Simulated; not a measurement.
# In2Na, PBE: a self-consistent calculation at fixed positions

Program: an electronic-structure code (development build), plane waves with its own PAW datasets. The cell is a crystal's, with a point defect. It was generated, and needn't be a real material.

## Input

Lengths are in Å, energies in eV and positions fractional. Keys for the starting density, mixing and convergence are left out.

```yaml
crystal:
  lattice:
    - [-0.011329, 3.610012, 3.617496]
    - [3.59834, -0.015469, 3.621637]
    - [3.590614, 3.606427, -0.007744]
  atoms:
    - { symbol: In, position: [0.529269, 0.479679, 0.539247] }
    - { symbol: In, position: [0.81435, 0.689818, 0.724225] }
    - { symbol: Na, position: [0.251301, 0.295308, 0.191115] }
kpoints:
  mp_grid: { grid: [4, 4, 4], shift: [0.0, 0.5, 0.5] }
magnetization:
  spin_polarized: false
scf:
  occupations: { method: fermi_dirac }
  lower_state_search: "off"
hamiltonian:
  pseudopotentials: { kind: paw }
  xc: pbe
basis:
  ecutwfc: 420
```

## Result

- Free energy: -12681.9607 eV per cell, -4227.3202 eV per atom (its zero depends on the PAW datasets)
- Energy extrapolated to zero smearing: -12681.9394 eV per cell
- Valence electrons: 35
- k-points at the start of the run: 32
- Spin: not polarised

Electrons near each atom are the smooth valence density's integral over a sphere (radii in Å: In 1.40, Na 1.40). The spheres may overlap, only waves up to 11 Å⁻¹ are summed, and the values aren't ionic charges.

| Atom | Electrons |
|---|---|
| In 1 | 11.46 |
| In 2 | 11.39 |
| Na 3 | 8.31 |

Long-wave Fourier components of the smooth valence density, as its integral over the cell times exp(-iG·r), in electrons:

| h k l | d, Å | Re | Im |
|---|---|---|---|
| 0 1 0 | 4.183 | -15.1 | 0.52 |
| 1 0 0 | 4.176 | -5.68 | 3.11 |
| 0 0 1 | 4.171 | -8.07 | 4.84 |
| 1 1 1 | 4.159 | -8.37 | 0.80 |
| 1 1 0 | 3.623 | -6.78 | 1.80 |
| 1 0 1 | 3.616 | -7.14 | -4.08 |
| 0 1 1 | 3.600 | -5.85 | -6.10 |
| 0 1 -1 | 2.564 | 17.3 | 0.00 |
| 1 -1 0 | 2.558 | 16.6 | -4.83 |
| 2 1 1 | 2.555 | 17.9 | -4.24 |
| 1 0 -1 | 2.555 | 17.5 | -5.32 |
| 1 2 1 | 2.553 | 18.0 | 0.76 |
| 1 1 2 | 2.545 | 17.1 | 1.20 |
| 1 2 0 | 2.186 | -0.35 | -0.65 |

This state isn't known to be the ground state.
